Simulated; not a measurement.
# Sb3CuHf2, a composed functional: a self-consistent calculation at fixed positions

Program: an electronic-structure code (development build), plane waves with its own PAW datasets. The cell is strained, with displaced atoms. It was generated, and needn't be a real material.

## Input

Lengths are in Å, energies in eV and positions fractional. Keys for the starting density, mixing and convergence are left out.

```yaml
crystal:
  lattice:
    - [3.956306, -0.018389, -0.02023]
    - [-0.018389, 3.932367, -0.017529]
    - [-0.044338, -0.038417, 8.536362]
  atoms:
    - { symbol: Sb, position: [0.495564, 0.527025, 0.014051] }
    - { symbol: Cu, position: [0.024951, 0.030443, 0.998779] }
    - { symbol: Hf, position: [0.060543, 0.448292, 0.747641] }
    - { symbol: Hf, position: [0.486451, 0.056979, 0.283481] }
    - { symbol: Sb, position: [0.98881, 0.528058, 0.367057] }
    - { symbol: Sb, position: [0.468864, 0.98703, 0.626634] }
kpoints:
  mp_grid: { grid: [3, 3, 1], shift: [0, 0, 0] }
magnetization:
  spin_polarized: false
scf:
  occupations: { method: fermi_dirac }
hamiltonian:
  pseudopotentials: { kind: paw }
  xc: { exchange: pbesol, correlation: pbesol, exx: { coeff: 0.27 } }
basis:
  ecutwfc: 420
```

## Result

The hybrid ran on the mesh above. Its free energy and density were then corrected to a 5×5×2 mesh, by adding the change that a PBEsol run showed between the two meshes.

- Free energy: -57172.0238 eV per cell, -9528.6706 eV per atom (its zero depends on the PAW datasets)
- Valence electrons: 116
- k-points at the start of the run: 5
- Spin: not polarised

Electrons near each atom are the smooth valence density's integral over a sphere (radii in Å: Sb 1.40, Cu 1.40, Hf 1.40). The spheres may overlap, only waves up to 11 Å⁻¹ are summed, and the values aren't ionic charges.

| Atom | Electrons |
|---|---|
| Sb 1 | 13.24 |
| Cu 2 | 18.54 |
| Hf 3 | 23.92 |
| Hf 4 | 23.94 |
| Sb 5 | 13.30 |
| Sb 6 | 13.33 |

Long-wave Fourier components of the smooth valence density, as its integral over the cell times exp(-iG·r), in electrons:

| h k l | d, Å | Re | Im |
|---|---|---|---|
| 0 0 1 | 8.536 | 7.60 | -0.91 |
| 0 0 2 | 4.268 | -13.6 | 6.14 |
| 1 0 0 | 3.956 | 3.90 | -13.4 |
| 0 1 0 | 3.932 | 5.18 | -12.0 |
| 1 0 -1 | 3.604 | 1.75 | -24.3 |
| 0 1 -1 | 3.584 | 1.10 | 18.5 |
| 1 0 1 | 3.575 | 16.8 | 21.5 |
| 0 1 1 | 3.559 | 2.02 | -21.6 |
| 1 0 -2 | 2.916 | 6.65 | -6.38 |
| 0 1 -2 | 2.905 | 6.24 | 17.8 |
| 1 0 2 | 2.886 | 2.83 | 16.5 |
| 0 1 2 | 2.879 | 9.75 | 0.95 |
| 0 0 3 | 2.845 | 46.1 | -4.31 |
| 1 -1 0 | 2.802 | -21.5 | 2.78 |

This state isn't known to be the ground state.
